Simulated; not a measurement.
# Ba4H4Br4, PBE: a self-consistent calculation at fixed positions

Program: an electronic-structure code (development build), plane waves with its own PAW datasets. The cell is a slab in vacuum. It was generated, and needn't be a real material.

## Input

Lengths are in Å, energies in eV and positions fractional. Keys for the starting density, mixing and convergence are left out.

```yaml
crystal:
  lattice:
    - [4.731691, 0.0, 0.0]
    - [-0.014495, 7.339962, 0.0]
    - [0.0, 0.0, 24.12057236]
  atoms:
    - { symbol: Ba, position: [0.50744, 0.165966, 0.35447839] }
    - { symbol: Ba, position: [0.469156, 0.209833, 0.54797887] }
    - { symbol: Ba, position: [0.989385, 0.859834, 0.45434152] }
    - { symbol: Ba, position: [0.92517, 0.90012, 0.64344032] }
    - { symbol: H, position: [0.985702, 0.018083, 0.35239628] }
    - { symbol: H, position: [0.970569, 0.035989, 0.54369223] }
    - { symbol: H, position: [0.463522, 0.037372, 0.44734584] }
    - { symbol: H, position: [0.445263, 0.045366, 0.6449029] }
    - { symbol: Br, position: [0.500293, 0.6703, 0.3541489] }
    - { symbol: Br, position: [0.456504, 0.71279, 0.5493601] }
    - { symbol: Br, position: [0.994131, 0.366022, 0.44546668] }
    - { symbol: Br, position: [0.951621, 0.392623, 0.64760372] }
kpoints:
  mp_grid: { grid: [4, 3, 1], shift: [0.0, 0.0, 0.0] }
magnetization:
  spin_polarized: false
scf:
  occupations: { method: fermi_dirac, width: 0.0602 }
  lower_state_search: "off"
hamiltonian:
  pseudopotentials: { kind: paw }
  xc: pbe
efield:
  axis: 3
  dipole_correction: true
basis:
  ecutwfc: 420
```

## Result

- Free energy: -35009.3691 eV per cell, -2917.4474 eV per atom (its zero depends on the PAW datasets)
- Energy extrapolated to zero smearing: -35009.3691 eV per cell
- Valence electrons: 72
- k-points at the start of the run: 7
- Spin: not polarised

Electrons near each atom are the smooth valence density's integral over a sphere (radii in Å: Ba 1.40, H 0.66, Br 1.40). The spheres may overlap, only waves up to 11 Å⁻¹ are summed, and the values aren't ionic charges.

| Atom | Electrons |
|---|---|
| Ba 1 | 7.32 |
| Ba 2 | 7.31 |
| Ba 3 | 7.33 |
| Ba 4 | 7.31 |
| H 5 | 0.63 |
| H 6 | 0.65 |
| H 7 | 0.65 |
| H 8 | 0.64 |
| Br 9 | 6.04 |
| Br 10 | 6.08 |
| Br 11 | 6.06 |
| Br 12 | 6.04 |

Long-wave Fourier components of the smooth valence density, as the integral over the cell of the density times exp(-iG·r), in electrons:

| h k l | d, Å | Re | Im |
|---|---|---|---|
| 0 0 1 | 24.121 | -55.4 | -0.20 |
| 0 0 2 | 12.060 | 19.0 | 0.24 |
| 0 0 3 | 8.040 | 10.1 | -0.11 |
| 0 1 0 | 7.340 | 8.10 | -1.68 |
| 0 1 1 | 7.022 | -6.79 | 1.36 |
| 0 1 -1 | 7.022 | -5.90 | 0.83 |
| 0 1 2 | 6.270 | 2.85 | -0.42 |
| 0 1 -2 | 6.270 | 1.90 | 0.70 |
| 0 0 4 | 6.030 | -15.4 | -0.05 |
| 0 1 3 | 5.421 | 1.18 | -0.37 |
| 0 1 -3 | 5.421 | 0.81 | -1.71 |
| 0 0 5 | 4.824 | 2.79 | 0.12 |
| 1 0 0 | 4.732 | -0.52 | 2.27 |
| 0 1 4 | 4.659 | -3.02 | 0.69 |

This state isn't known to be the ground state.
